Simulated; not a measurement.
# I2Eu2O2, PBE: a self-consistent calculation at fixed positions

Program: an electronic-structure code (development build), plane waves with its own PAW datasets. The cell is a crystal's, with a point defect. It was generated, and needn't be a real material.

## Input

Lengths are in Å, energies in eV and positions fractional. Keys for the starting density, mixing and convergence are left out.

```yaml
crystal:
  lattice:
    - [4.048384, 0.019962, -0.071868]
    - [0.019962, 3.842805, 0.030978]
    - [-0.165334, 0.071265, 9.101807]
  atoms:
    - { symbol: I, position: [0.037852, 0.487798, 0.107131] }
    - { symbol: Eu, position: [0.486556, 0.975874, 0.891484], spin: 7.0 }
    - { symbol: O, position: [0.031061, 0.013311, 0.007713] }
    - { symbol: O, position: [0.491407, 0.523349, 0.009775] }
    - { symbol: Eu, position: [0.993821, 0.528542, 0.685745], spin: 7.0 }
    - { symbol: I, position: [0.502472, 0.991174, 0.320788] }
kpoints:
  mp_grid: { grid: [5, 5, 2], shift: [0.0, 0.0, 0.0] }
magnetization:
  spin_polarized: true
scf:
  occupations: { method: methfessel_paxton, width: 0.0204 }
hamiltonian:
  pseudopotentials: { kind: paw }
  xc: pbe
basis:
  ecutwfc: 420
```

## Result

- Free energy: -33690.3997 eV per cell, -5615.0666 eV per atom (its zero depends on the PAW datasets)
- Energy extrapolated to zero smearing: -33690.3997 eV per cell
- Valence electrons: 80
- k-points at the start of the run: 26
- Spin: collinear
- Total spin moment of the cell: about 14.8 μB

Electrons near each atom are the smooth valence density's integral over a sphere (radii in Å: I 1.40, Eu 1.40, O 0.95). The spheres may overlap, only waves up to 11 Å⁻¹ are summed, and the values aren't ionic charges. The spin moments are the program's own, from other spheres that don't overlap.

| Atom | Electrons | Spin moment, μB |
|---|---|---|
| I 1 | 15.20 | 0.04 |
| Eu 2 | 15.27 | 6.15 |
| O 3 | 5.75 | -0.01 |
| O 4 | 5.77 | -0.01 |
| Eu 5 | 14.85 | 7.11 |
| I 6 | 15.08 | 0.01 |

Long-wave Fourier components of the smooth valence density, as the integral over the cell of the density times exp(-iG·r), in electrons:

| h k l | d, Å | Re | Im |
|---|---|---|---|
| 0 0 1 | 9.097 | 23.2 | -0.55 |
| 0 0 2 | 4.548 | -1.32 | -0.14 |
| 1 0 0 | 4.046 | -0.83 | -4.50 |
| 0 1 0 | 3.842 | 0.46 | 3.93 |
| 1 0 -1 | 3.748 | 2.02 | -11.4 |
| 1 0 1 | 3.648 | -0.76 | 2.59 |
| 0 1 1 | 3.560 | -3.88 | -6.40 |
| 0 1 -1 | 3.519 | 1.73 | 6.17 |
| 1 0 -2 | 3.079 | 1.14 | 32.3 |
| 0 0 3 | 3.032 | 19.4 | -2.89 |
| 1 0 2 | 2.970 | -1.72 | -35.5 |
| 0 1 2 | 2.959 | -1.21 | 32.5 |
| 0 1 -2 | 2.912 | 1.35 | -34.2 |
| 1 1 0 | 2.801 | -28.3 | -1.30 |

This state isn't known to be the ground state.
